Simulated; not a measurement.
# Si2Ti6B, PBE: a self-consistent calculation at fixed positions

Program: an electronic-structure code (development build), plane waves with its own PAW datasets. The cell is strained, with displaced atoms. It was generated, and needn't be a real material.

## Input

Lengths are in Å, energies in eV and positions fractional. Keys for the starting density, mixing and convergence are left out.

```yaml
crystal:
  lattice:
    - [3.679443, 5.934438, -0.005692]
    - [-3.288323, 5.708624, 0.154002]
    - [-0.078367, 0.04202, 3.123339]
  atoms:
    - { symbol: Si, position: [0.322172, 0.313825, 0.506711] }
    - { symbol: Si, position: [0.654581, 0.66881, 0.504518] }
    - { symbol: Ti, position: [0.572663, 0.428661, 0.080214] }
    - { symbol: Ti, position: [0.399667, 0.004012, 0.924744] }
    - { symbol: Ti, position: [0.038262, 0.565336, 0.039562] }
    - { symbol: Ti, position: [0.252561, 0.76653, 0.532036] }
    - { symbol: Ti, position: [0.730112, 0.04171, 0.480398] }
    - { symbol: Ti, position: [0.021711, 0.258844, 0.477214] }
    - { symbol: B, position: [0.992689, 0.001427, 0.026861] }
kpoints:
  mp_grid: { grid: [3, 3, 6], shift: [0.5, 0.5, 0.0] }
magnetization:
  spin_polarized: false
scf:
  occupations: { method: fermi_dirac }
  lower_state_search: "off"
hamiltonian:
  pseudopotentials: { kind: paw }
  xc: pbe
basis:
  ecutwfc: 420
```

## Result

- Free energy: -16427.9968 eV per cell, -1825.3330 eV per atom (its zero depends on the PAW datasets)
- Energy extrapolated to zero smearing: -16427.8676 eV per cell
- Valence electrons: 83
- k-points at the start of the run: 28
- Spin: not polarised

Electrons near each atom are the smooth valence density's integral over a sphere (radii in Å: Si 1.40, Ti 1.40, B 1.15). The spheres may overlap, only waves up to 11 Å⁻¹ are summed, and the values aren't ionic charges.

| Atom | Electrons |
|---|---|
| Si 1 | 4.20 |
| Si 2 | 3.70 |
| Ti 3 | 11.22 |
| Ti 4 | 11.39 |
| Ti 5 | 11.19 |
| Ti 6 | 11.20 |
| Ti 7 | 11.11 |
| Ti 8 | 11.36 |
| B 9 | 2.80 |

Long-wave Fourier components of the smooth valence density, as its integral over the cell times exp(-iG·r), in electrons:

| h k l | d, Å | Re | Im |
|---|---|---|---|
| 1 0 0 | 6.149 | 0.72 | -5.73 |
| 1 1 0 | 5.810 | 2.57 | -1.18 |
| 0 1 0 | 5.796 | 1.95 | -3.53 |
| 2 1 0 | 3.484 | -16.8 | 2.93 |
| 1 -1 0 | 3.475 | -15.1 | 2.38 |
| 1 2 0 | 3.291 | -8.29 | 2.96 |
| 0 0 1 | 3.120 | -2.82 | -2.76 |
| 2 0 0 | 3.074 | 6.34 | -5.96 |
| 2 2 0 | 2.905 | 5.71 | 2.49 |
| 0 2 0 | 2.898 | 8.70 | -1.47 |
| 1 0 -1 | 2.815 | -12.6 | 0.88 |
| 0 1 1 | 2.813 | -13.6 | 8.84 |
| 1 1 1 | 2.782 | -5.53 | -1.98 |
| 1 0 1 | 2.751 | -2.57 | -3.80 |

This state isn't known to be the ground state.
